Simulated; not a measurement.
# Cl4, a composed functional: a self-consistent calculation at fixed positions

Program: an electronic-structure code (development build), plane waves with its own PAW datasets. The cell matches entry 2310799 of the Crystallography Open Database, at 0.992 times its volume per atom.

## Input

Lengths are in Å, energies in eV and positions fractional. Keys for the starting density, mixing and convergence are left out.

```yaml
crystal:
  lattice:
    - [3.13696158, 2.24424914, 0.0]
    - [3.13696158, -2.24424914, 0.0]
    - [0.0, 0.0, -8.18901576]
  atoms:
    - { symbol: Cl, position: [0.13, 0.87, 0.9] }
    - { symbol: Cl, position: [0.37, 0.63, 0.4] }
    - { symbol: Cl, position: [0.87, 0.13, 0.1] }
    - { symbol: Cl, position: [0.63, 0.37, 0.6] }
kpoints:
  mp_grid: { grid: [5, 5, 3], shift: [0.5, 0.5, 0.0] }
magnetization:
  spin_polarized: false
scf:
  occupations: { method: fermi_dirac }
  lower_state_search: "off"
hamiltonian:
  pseudopotentials: { kind: paw }
  xc: { exchange: { slater: 0.26, pbe: 0.74 }, correlation: pbe }
basis:
  ecutwfc: 420
```

## Result

- Free energy: -4262.0738 eV per cell, -1065.5184 eV per atom (its zero depends on the PAW datasets)
- Energy extrapolated to zero smearing: -4262.0738 eV per cell
- Valence electrons: 28
- k-points at the start of the run: 18
- Spin: not polarised

Electrons near each atom are the smooth valence density's integral over a sphere (radii in Å: Cl 1.28). The spheres may overlap, only waves up to 11 Å⁻¹ are summed, and the values aren't ionic charges.

| Atom | Electrons |
|---|---|
| Cl 1 | 6.18 |
| Cl 2 | 6.18 |
| Cl 3 | 6.18 |
| Cl 4 | 6.18 |

Long-wave Fourier components of the smooth valence density, as its integral over the cell times exp(-iG·r), in electrons:

| h k l | d, Å | Re | Im |
|---|---|---|---|
| 0 0 2 | 4.095 | 5.92 | 0.00 |
| 0 1 1 | 3.334 | 8.51 | 0.00 |
| 0 1 -1 | 3.334 | 8.51 | 0.00 |
| 1 0 1 | 3.334 | 8.51 | 0.00 |
| 1 0 -1 | 3.334 | 8.51 | 0.00 |
| 1 1 0 | 3.137 | 14.0 | 0.00 |
| 0 1 2 | 2.725 | -8.14 | 0.00 |
| 0 1 -2 | 2.725 | 8.14 | 0.00 |
| 1 0 2 | 2.725 | 8.14 | 0.00 |
| 1 0 -2 | 2.725 | -8.14 | 0.00 |
| 1 1 2 | 2.490 | 3.13 | 0.00 |
| 1 1 -2 | 2.490 | 3.13 | 0.00 |
| 1 -1 0 | 2.244 | -0.33 | 0.00 |
| 0 1 3 | 2.186 | -1.97 | 0.00 |

This state isn't known to be the ground state.
